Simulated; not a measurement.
# TlPd3, r2SCAN: a self-consistent calculation at fixed positions

Program: an electronic-structure code (development build), plane waves with its own PAW datasets. The cell is a slab in vacuum. It was generated, and needn't be a real material.

## Input

Lengths are in Å, energies in eV and positions fractional. Keys for the starting density, mixing and convergence are left out.

```yaml
crystal:
  lattice:
    - [4.707167, 0.0, 0.0]
    - [-1.172409, 4.490824, 0.0]
    - [0.0, 0.0, 13.391825]
  atoms:
    - { symbol: Tl, position: [0.330396, 0.590118, 0.168427] }
    - { symbol: Pd, position: [0.910448, 0.646409, 0.055974] }
    - { symbol: Pd, position: [0.338015, 0.147949, 0.057032] }
    - { symbol: Pd, position: [0.883104, 0.097143, 0.162624] }
kpoints:
  mp_grid: { grid: [4, 4, 1], shift: [0.5, 0.0, 0.0] }
magnetization:
  spin_polarized: false
scf:
  occupations: { method: fermi_dirac, width: 0.0591 }
  lower_state_search: "off"
hamiltonian:
  pseudopotentials: { kind: paw }
  xc: r2scan
basis:
  ecutwfc: 500
```

## Result

- Free energy: -32412.4339 eV per cell, -8103.1085 eV per atom (its zero depends on the PAW datasets)
- Energy extrapolated to zero smearing: -32412.4084 eV per cell
- Valence electrons: 67
- k-points at the start of the run: 8
- Spin: not polarised

Electrons near each atom are the smooth valence density's integral over a sphere (radii in Å: Tl 1.40, Pd 1.40). The spheres may overlap, only waves up to 11 Å⁻¹ are summed, and the values aren't ionic charges.

| Atom | Electrons |
|---|---|
| Tl 1 | 11.39 |
| Pd 2 | 17.23 |
| Pd 3 | 17.25 |
| Pd 4 | 17.23 |

Long-wave Fourier components of the smooth valence density, as its integral over the cell times exp(-iG·r), in electrons:

| h k l | d, Å | Re | Im |
|---|---|---|---|
| 0 0 1 | 13.392 | 48.3 | -38.1 |
| 0 0 2 | 6.696 | 11.6 | -45.6 |
| 1 0 0 | 4.554 | 11.1 | -3.18 |
| 0 1 0 | 4.491 | 3.93 | -3.42 |
| 0 0 3 | 4.464 | -10.1 | -26.6 |
| 1 0 1 | 4.312 | 7.31 | -10.0 |
| 1 0 -1 | 4.312 | 8.29 | 3.58 |
| 0 1 1 | 4.258 | -0.60 | -5.24 |
| 0 1 -1 | 4.258 | 5.05 | 1.35 |
| 1 0 2 | 3.766 | -0.20 | -11.7 |
| 1 0 -2 | 3.766 | 2.13 | 4.77 |
| 0 1 2 | 3.730 | -4.68 | -2.59 |
| 0 1 -2 | 3.730 | 1.73 | 4.96 |
| 1 -1 0 | 3.699 | 6.29 | -4.42 |

This state isn't known to be the ground state.
